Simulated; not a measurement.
# Ag6Se4Rb2, r2SCAN: a self-consistent calculation at fixed positions

Program: an electronic-structure code (development build), plane waves with its own PAW datasets. The cell is strained, with displaced atoms. It was generated, and needn't be a real material.

## Input

Lengths are in Å, energies in eV and positions fractional. Keys for the starting density, mixing and convergence are left out.

```yaml
crystal:
  lattice:
    - [0.014773, 4.372105, -0.102341]
    - [8.64556, -2.15814, 0.033114]
    - [3.748022, 0.199985, -8.430223]
  atoms:
    - { symbol: Ag, position: [0.047845, 0.108725, 0.60411] }
    - { symbol: Ag, position: [0.953274, 0.887087, 0.399624] }
    - { symbol: Se, position: [0.517514, 0.037105, 0.781657] }
    - { symbol: Se, position: [0.469288, 0.962624, 0.218679] }
    - { symbol: Ag, position: [0.580776, 0.184638, 0.352709] }
    - { symbol: Ag, position: [0.408822, 0.819253, 0.639306] }
    - { symbol: Ag, position: [0.69478, 0.377092, 0.558559] }
    - { symbol: Ag, position: [0.303778, 0.625429, 0.437277] }
    - { symbol: Se, position: [0.199537, 0.402913, 0.301845] }
    - { symbol: Se, position: [0.798039, 0.596703, 0.694697] }
    - { symbol: Rb, position: [0.147142, 0.274799, 0.947551] }
    - { symbol: Rb, position: [0.863845, 0.729487, 0.040029] }
kpoints:
  mp_grid: { grid: [4, 3, 2], shift: [0.5, 0.5, 0.5] }
magnetization:
  spin_polarized: false
scf:
  occupations: { method: fermi_dirac }
  lower_state_search: "off"
hamiltonian:
  pseudopotentials: { kind: paw }
  xc: r2scan
basis:
  ecutwfc: 500
```

## Result

- Free energy: -74098.1959 eV per cell, -6174.8497 eV per atom (its zero depends on the PAW datasets)
- Energy extrapolated to zero smearing: -74098.1953 eV per cell
- Valence electrons: 196
- k-points at the start of the run: 12
- Spin: not polarised

Electrons near each atom are the smooth valence density's integral over a sphere (radii in Å: Ag 1.40, Se 1.40, Rb 1.40). The spheres may overlap, only waves up to 11 Å⁻¹ are summed, and the values aren't ionic charges.

| Atom | Electrons |
|---|---|
| Ag 1 | 18.02 |
| Ag 2 | 18.03 |
| Se 3 | 15.04 |
| Se 4 | 15.04 |
| Ag 5 | 17.97 |
| Ag 6 | 17.96 |
| Ag 7 | 17.97 |
| Ag 8 | 17.97 |
| Se 9 | 14.96 |
| Se 10 | 14.97 |
| Rb 11 | 7.45 |
| Rb 12 | 7.45 |

Long-wave Fourier components of the smooth valence density, as its integral over the cell times exp(-iG·r), in electrons:

| h k l | d, Å | Re | Im |
|---|---|---|---|
| 0 0 1 | 8.416 | -73.1 | -0.19 |
| 0 1 0 | 7.899 | 19.0 | 0.40 |
| 0 1 1 | 7.482 | -3.04 | -0.32 |
| 0 1 -1 | 4.855 | 11.4 | -1.55 |
| 0 1 2 | 4.567 | -8.68 | 1.48 |
| 0 2 1 | 4.317 | 21.4 | 0.37 |
| 1 -1 0 | 4.224 | -20.2 | -2.93 |
| 0 0 2 | 4.208 | -11.2 | 0.39 |
| 1 0 0 | 4.197 | -17.7 | -2.27 |
| 1 0 1 | 4.008 | -15.9 | 1.08 |
| 0 2 0 | 3.950 | 6.84 | 0.95 |
| 1 -1 -1 | 3.878 | -7.76 | -0.11 |
| 0 2 2 | 3.741 | -27.5 | -0.23 |
| 1 -1 1 | 3.681 | 16.4 | 1.76 |

This state isn't known to be the ground state.
